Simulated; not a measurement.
# Ti2Si4, a composed functional: a self-consistent calculation at fixed positions

Program: an electronic-structure code (development build), plane waves with its own PAW datasets. The cell is a known structure type with other elements put in, then strained and with its atoms displaced. It was generated, and needn't be a real material.

## Input

Lengths are in Å, energies in eV and positions fractional. Keys for the starting density, mixing and convergence are left out.

```yaml
crystal:
  lattice:
    - [0.066614, 2.458695, 4.11392]
    - [0.120679, -2.308281, 4.025884]
    - [4.270298, 2.33585, 0.140607]
  atoms:
    - { symbol: Ti, position: [0.98976, 0.01436, 0.009966], spin: 1.0 }
    - { symbol: Ti, position: [0.253025, 0.250896, 0.498364], spin: 1.0 }
    - { symbol: Si, position: [0.656639, 0.347017, 0.65776] }
    - { symbol: Si, position: [0.3217, 0.681735, 0.330701] }
    - { symbol: Si, position: [0.584924, 0.915414, 0.825085] }
    - { symbol: Si, position: [0.913513, 0.587122, 0.166867] }
kpoints:
  mp_grid: { grid: [3, 3, 3], shift: [0, 0, 0] }
magnetization:
  spin_polarized: true
scf:
  occupations: { method: fermi_dirac, width: 0.0131 }
hamiltonian:
  pseudopotentials: { kind: paw }
  xc:
    exchange: pbe
    correlation: pbe
    exx: { coeff: 0.282, omega: 0.208 }
basis:
  ecutwfc: 420
```

## Result

The hybrid ran on the mesh above. Its free energy and density were then corrected to a 5×5×4 mesh, by adding the change that a PBE run showed between the two meshes.

- Free energy: -7546.2588 eV per cell, -1257.7098 eV per atom (its zero depends on the PAW datasets)
- Valence electrons: 40
- k-points at the start of the run: 14
- Spin: collinear
- Total spin moment of the cell: about -0.1 μB

Electrons near each atom are the smooth valence density's integral over a sphere (radii in Å: Ti 1.40, Si 1.40). The spheres may overlap, only waves up to 11 Å⁻¹ are summed, and the values aren't ionic charges. The spin moments are the program's own, from other spheres that don't overlap.

| Atom | Electrons | Spin moment, μB |
|---|---|---|
| Ti 1 | 11.28 | -0.03 |
| Ti 2 | 11.29 | -0.02 |
| Si 3 | 3.68 | 0.00 |
| Si 4 | 3.69 | 0.00 |
| Si 5 | 3.66 | 0.00 |
| Si 6 | 3.70 | 0.00 |

Long-wave Fourier components of the smooth valence density, as its integral over the cell times exp(-iG·r), in electrons:

| h k l | d, Å | Re | Im |
|---|---|---|---|
| 0 0 1 | 4.293 | -0.19 | -0.72 |
| 1 1 0 | 4.065 | 0.00 | -0.07 |
| 1 0 1 | 3.762 | 7.01 | 6.61 |
| 1 0 0 | 3.753 | 6.64 | -6.34 |
| 0 1 0 | 3.721 | 6.74 | -7.36 |
| 0 1 -1 | 3.599 | 6.84 | 6.66 |
| 1 1 1 | 3.022 | 12.4 | -0.81 |
| 1 1 -1 | 2.886 | 12.2 | 0.10 |
| 0 1 1 | 2.385 | 6.61 | 5.78 |
| 1 -1 1 | 2.382 | -0.03 | 0.65 |
| 1 0 2 | 2.365 | 6.69 | -6.90 |
| 1 0 -1 | 2.358 | 6.77 | 7.40 |
| 2 1 1 | 2.324 | 5.11 | -5.45 |
| 0 1 -2 | 2.290 | 6.04 | -6.14 |

This state isn't known to be the ground state.
